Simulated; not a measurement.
# Sb2I6, PBE with spin-orbit coupling: a self-consistent calculation at fixed positions

Program: an electronic-structure code (development build), plane waves with its own PAW datasets. The cell is a known structure type with other elements put in, at an estimated volume. It was generated, and needn't be a real material.

## Input

Lengths are in Å, energies in eV and positions fractional. Keys for the starting density, mixing and convergence are left out.

```yaml
crystal:
  lattice:
    - [3.6727, 6.361303, 0.0]
    - [-3.6727, 6.361303, 0.0]
    - [0.0, -4.240868, 7.281536]
  atoms:
    - { symbol: Sb, position: [0.1985, 0.1985, 0.5955] }
    - { symbol: Sb, position: [0.8015, 0.8015, 0.4045] }
    - { symbol: I, position: [0.4307, 0.067, 0.2466] }
    - { symbol: I, position: [0.7489, 0.4307, 0.2466] }
    - { symbol: I, position: [0.067, 0.7489, 0.2466] }
    - { symbol: I, position: [0.5693, 0.933, 0.7534] }
    - { symbol: I, position: [0.2511, 0.5693, 0.7534] }
    - { symbol: I, position: [0.933, 0.2511, 0.7534] }
kpoints:
  mp_grid: { grid: [3, 3, 3], shift: [0.0, 0.0, 0.5] }
magnetization:
  noncollinear: true
  spin_orbit: true
scf:
  occupations: { method: fermi_dirac }
hamiltonian:
  pseudopotentials: { kind: paw_fr }
  xc: pbe
basis:
  ecutwfc: 420
```

## Result

- Free energy: -58070.7218 eV per cell, -7258.8402 eV per atom (its zero depends on the PAW datasets)
- Energy extrapolated to zero smearing: -58070.7218 eV per cell
- Valence electrons: 132
- k-points at the start of the run: 27 (the crystal's symmetry wasn't imposed)
- Spin: spinor wavefunctions, with every site's spin moment under 0.01 μB

Electrons near each atom are the smooth valence density's integral over a sphere (radii in Å: Sb 1.40, I 1.40). The spheres may overlap, only waves up to 11 Å⁻¹ are summed, and the values aren't ionic charges.

| Atom | Electrons |
|---|---|
| Sb 1 | 13.16 |
| Sb 2 | 13.16 |
| I 3 | 15.14 |
| I 4 | 15.14 |
| I 5 | 15.14 |
| I 6 | 15.14 |
| I 7 | 15.14 |
| I 8 | 15.14 |

Long-wave Fourier components of the smooth valence density, as its integral over the cell times exp(-iG·r), in electrons:

| h k l | d, Å | Re | Im |
|---|---|---|---|
| 0 0 1 | 7.282 | -20.1 | 0.00 |
| 0 1 0 | 6.108 | 8.06 | 0.00 |
| 1 0 0 | 6.108 | 8.06 | 0.00 |
| 1 1 -1 | 6.108 | 8.06 | 0.00 |
| 1 1 0 | 5.497 | -24.4 | 0.00 |
| 0 1 -1 | 5.497 | -24.4 | 0.00 |
| 1 0 -1 | 5.497 | -24.4 | 0.00 |
| 0 1 1 | 4.144 | 10.2 | 0.00 |
| 1 0 1 | 4.144 | 10.2 | 0.00 |
| 1 1 -2 | 4.144 | 10.2 | 0.00 |
| 1 -1 0 | 3.673 | -14.6 | 0.00 |
| 1 2 -1 | 3.673 | -14.6 | 0.00 |
| 2 1 -1 | 3.673 | -14.6 | 0.00 |
| 0 0 2 | 3.641 | -62.6 | 0.00 |

This state isn't known to be the ground state.
